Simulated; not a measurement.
# Li2Hg4Rb2, PBE with spin-orbit coupling: a self-consistent calculation at fixed positions

Program: an electronic-structure code (development build), plane waves with its own PAW datasets. The cell is a known structure type with other elements put in, at an estimated volume. It was generated, and needn't be a real material.

## Input

Lengths are in Å, energies in eV and positions fractional. Keys for the starting density, mixing and convergence are left out.

```yaml
crystal:
  lattice:
    - [0.0, 4.198405, 0.0]
    - [7.27313, -2.099202, 0.0]
    - [0.0, 0.0, -7.363563]
  atoms:
    - { symbol: Li, position: [0.1029, 0.2058, 0.25] }
    - { symbol: Li, position: [0.8971, 0.7942, 0.75] }
    - { symbol: Hg, position: [0.0, 0.0, 0.0] }
    - { symbol: Hg, position: [0.0, 0.0, 0.5] }
    - { symbol: Hg, position: [0.3038, 0.6076, 0.75] }
    - { symbol: Hg, position: [0.6962, 0.3924, 0.25] }
    - { symbol: Rb, position: [0.6271, 0.2542, 0.75] }
    - { symbol: Rb, position: [0.3729, 0.7458, 0.25] }
kpoints:
  mp_grid: { grid: [5, 3, 3], shift: [0.0, 0.0, 0.5] }
magnetization:
  noncollinear: true
  spin_orbit: true
scf:
  occupations: { method: fermi_dirac }
hamiltonian:
  pseudopotentials: { kind: paw_fr }
  xc: pbe
basis:
  ecutwfc: 420
```

## Result

- Free energy: -62361.1813 eV per cell, -7795.1477 eV per atom (its zero depends on the PAW datasets)
- Energy extrapolated to zero smearing: -62361.1099 eV per cell
- Valence electrons: 104
- k-points at the start of the run: 16
- Spin: spinor wavefunctions, with every site's spin moment under 0.01 μB

Electrons near each atom are the smooth valence density's integral over a sphere (radii in Å: Li 1.40, Hg 1.40, Rb 1.40). The spheres may overlap, only waves up to 11 Å⁻¹ are summed, and the values aren't ionic charges.

| Atom | Electrons |
|---|---|
| Li 1 | 3.22 |
| Li 2 | 3.22 |
| Hg 3 | 18.64 |
| Hg 4 | 18.64 |
| Hg 5 | 18.58 |
| Hg 6 | 18.58 |
| Rb 7 | 7.50 |
| Rb 8 | 7.50 |

Long-wave Fourier components of the smooth valence density, as its integral over the cell times exp(-iG·r), in electrons:

| h k l | d, Å | Re | Im |
|---|---|---|---|
| 0 1 0 | 7.273 | 9.12 | 0.00 |
| 0 1 1 | 5.175 | -12.6 | 0.00 |
| 0 1 -1 | 5.175 | 12.6 | 0.00 |
| 1 0 0 | 4.034 | 16.0 | 0.00 |
| 1 -1 0 | 4.034 | 16.0 | 0.00 |
| 0 0 2 | 3.682 | -14.5 | 0.00 |
| 0 2 0 | 3.637 | 21.3 | 0.00 |
| 1 0 1 | 3.538 | 17.0 | 0.00 |
| 1 0 -1 | 3.538 | -17.0 | 0.00 |
| 1 -1 1 | 3.538 | -17.0 | 0.00 |
| 1 -1 -1 | 3.538 | 17.0 | 0.00 |
| 0 1 2 | 3.285 | 46.8 | 0.00 |
| 0 1 -2 | 3.285 | 46.8 | 0.00 |
| 0 2 1 | 3.261 | 23.5 | 0.00 |

This state isn't known to be the ground state.
